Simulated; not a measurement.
# CaP9Tb2, PBE: a self-consistent calculation at fixed positions

Program: an electronic-structure code (development build), plane waves with its own PAW datasets. The system is an isolated atom, molecule or cluster in a periodic box.

## Input

Lengths are in Å, energies in eV and positions fractional. Keys for the starting density, mixing and convergence are left out.

```yaml
crystal:
  lattice:
    - [19.542942, 0.0, 0.0]
    - [0.0, 19.542942, 0.0]
    - [0.0, 0.0, 19.542942]
  atoms:
    - { symbol: Ca, position: [0.5, 0.5, 0.5] }
    - { symbol: P, position: [0.576334458, 0.437046523, 0.420457144] }
    - { symbol: Tb, position: [0.649675408, 0.350324592, 0.390497169] }
    - { symbol: P, position: [0.423665542, 0.562953477, 0.579542856] }
    - { symbol: Tb, position: [0.350324592, 0.649675408, 0.609502831] }
    - { symbol: P, position: [0.437046523, 0.723016358, 0.639462805] }
    - { symbol: P, position: [0.736397339, 0.423665542, 0.360537195] }
    - { symbol: P, position: [0.562953477, 0.276983642, 0.360537195] }
    - { symbol: P, position: [0.276983642, 0.736397339, 0.579542856] }
    - { symbol: P, position: [0.723016358, 0.263602661, 0.420457144] }
    - { symbol: P, position: [0.263602661, 0.576334458, 0.639462805] }
    - { symbol: P, position: [0.423665542, 0.562953477, 0.420457144] }
kpoints:
  mp_grid: { grid: [1, 1, 1], shift: [0.0, 0.0, 0.0] }
magnetization:
  spin_polarized: false
scf:
  occupations: { method: cold, width: 0.043 }
  lower_state_search: "off"
hamiltonian:
  pseudopotentials: { kind: paw }
  xc: pbe
basis:
  ecutwfc: 420
```

## Result

- Free energy: -28474.1911 eV per cell, -2372.8493 eV per atom (its zero depends on the PAW datasets)
- Energy extrapolated to zero smearing: -28474.1912 eV per cell
- Valence electrons: 93
- k-points at the start of the run: 1
- Spin: not polarised

Electrons near each atom are the smooth valence density's integral over a sphere (radii in Å: Ca 1.40, P 1.39, Tb 1.40). The spheres may overlap, only waves up to 11 Å⁻¹ are summed, and the values aren't ionic charges.

| Atom | Electrons |
|---|---|
| Ca 1 | 8.76 |
| P 2 | 4.45 |
| Tb 3 | 17.78 |
| P 4 | 4.43 |
| Tb 5 | 17.78 |
| P 6 | 4.20 |
| P 7 | 4.19 |
| P 8 | 4.19 |
| P 9 | 4.17 |
| P 10 | 4.17 |
| P 11 | 4.20 |
| P 12 | 3.96 |

Long-wave Fourier components of the smooth valence density, as its integral over the cell times exp(-iG·r), in electrons:

| h k l | d, Å | Re | Im |
|---|---|---|---|
| 0 0 1 | 19.543 | -72.6 | -2.48 |
| 0 1 0 | 19.543 | -56.4 | 1.94 |
| 1 0 0 | 19.543 | -56.2 | -2.33 |
| 0 1 1 | 13.819 | 10.1 | 0.57 |
| 0 1 -1 | 13.819 | 80.0 | -3.88 |
| 1 0 1 | 13.819 | 79.6 | 4.13 |
| 1 0 -1 | 13.819 | 10.4 | -0.15 |
| 1 1 0 | 13.819 | 80.3 | 0.41 |
| 1 -1 0 | 13.819 | -7.67 | 3.81 |
| 1 1 1 | 11.283 | -63.9 | -2.70 |
| 1 1 -1 | 11.283 | -64.3 | 1.99 |
| 1 -1 1 | 11.283 | -35.4 | -4.77 |
| 1 -1 -1 | 11.283 | 41.3 | -1.75 |
| 0 0 2 | 9.771 | 25.1 | 4.05 |

This state isn't known to be the ground state.
